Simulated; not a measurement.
# Rh3CaB2, a composed functional: a self-consistent calculation at fixed positions

Program: an electronic-structure code (development build), plane waves with its own PAW datasets. The cell is strained, with displaced atoms. It was generated, and needn't be a real material.

## Input

Lengths are in Å, energies in eV and positions fractional. Keys for the starting density, mixing and convergence are left out.

```yaml
crystal:
  lattice:
    - [5.579961, 0.101566, -0.033495]
    - [-2.702022, 4.549926, 0.074609]
    - [-0.017614, 0.035134, 2.719606]
  atoms:
    - { symbol: Rh, position: [0.433062, 0.992893, 0.009673] }
    - { symbol: Rh, position: [0.540646, 0.506216, 0.951429] }
    - { symbol: Rh, position: [0.037243, 0.536099, 0.950591] }
    - { symbol: Ca, position: [0.039135, 0.006562, 0.52635] }
    - { symbol: B, position: [0.371126, 0.688539, 0.54782] }
    - { symbol: B, position: [0.646406, 0.34104, 0.531534] }
kpoints:
  mp_grid: { grid: [2, 2, 4], shift: [0, 0, 0] }
magnetization:
  spin_polarized: false
scf:
  occupations: { method: cold, width: 0.0171 }
hamiltonian:
  pseudopotentials: { kind: paw }
  xc:
    exchange: pbe
    correlation: pbe
    exx: { coeff: 0.352, omega: 0.266 }
basis:
  ecutwfc: 420
```

## Result

The hybrid ran on the mesh above. Its free energy and density were then corrected to a 4×4×7 mesh, by adding the change that a PBE run showed between the two meshes.

- Free energy: -21347.2286 eV per cell, -3557.8714 eV per atom (its zero depends on the PAW datasets)
- Valence electrons: 67
- k-points at the start of the run: 12
- Spin: not polarised

Electrons near each atom are the smooth valence density's integral over a sphere (radii in Å: Rh 1.40, Ca 1.40, B 1.15). The spheres may overlap, only waves up to 11 Å⁻¹ are summed, and the values aren't ionic charges.

| Atom | Electrons |
|---|---|
| Rh 1 | 17.38 |
| Rh 2 | 17.44 |
| Rh 3 | 16.98 |
| Ca 4 | 8.85 |
| B 5 | 3.63 |
| B 6 | 3.90 |

Long-wave Fourier components of the smooth valence density, as its integral over the cell times exp(-iG·r), in electrons:

| h k l | d, Å | Re | Im |
|---|---|---|---|
| 1 0 0 | 4.850 | -8.23 | -7.23 |
| 1 -1 0 | 4.691 | -7.55 | -9.69 |
| 0 1 0 | 4.597 | -7.99 | 4.18 |
| 2 -1 0 | 2.788 | -4.86 | 11.9 |
| 1 1 0 | 2.729 | -1.23 | -4.62 |
| 0 0 1 | 2.719 | 21.1 | 6.93 |
| 1 -2 0 | 2.644 | -2.19 | 0.17 |
| 2 0 0 | 2.425 | 24.7 | -3.94 |
| 1 -1 -1 | 2.377 | -12.2 | -4.81 |
| 1 0 1 | 2.374 | -10.9 | -1.43 |
| 1 0 -1 | 2.369 | -10.9 | -3.21 |
| 0 1 1 | 2.367 | -11.8 | -2.44 |
| 2 -2 0 | 2.345 | 24.7 | 0.06 |
| 1 -1 1 | 2.328 | -11.1 | -2.88 |

This state isn't known to be the ground state.
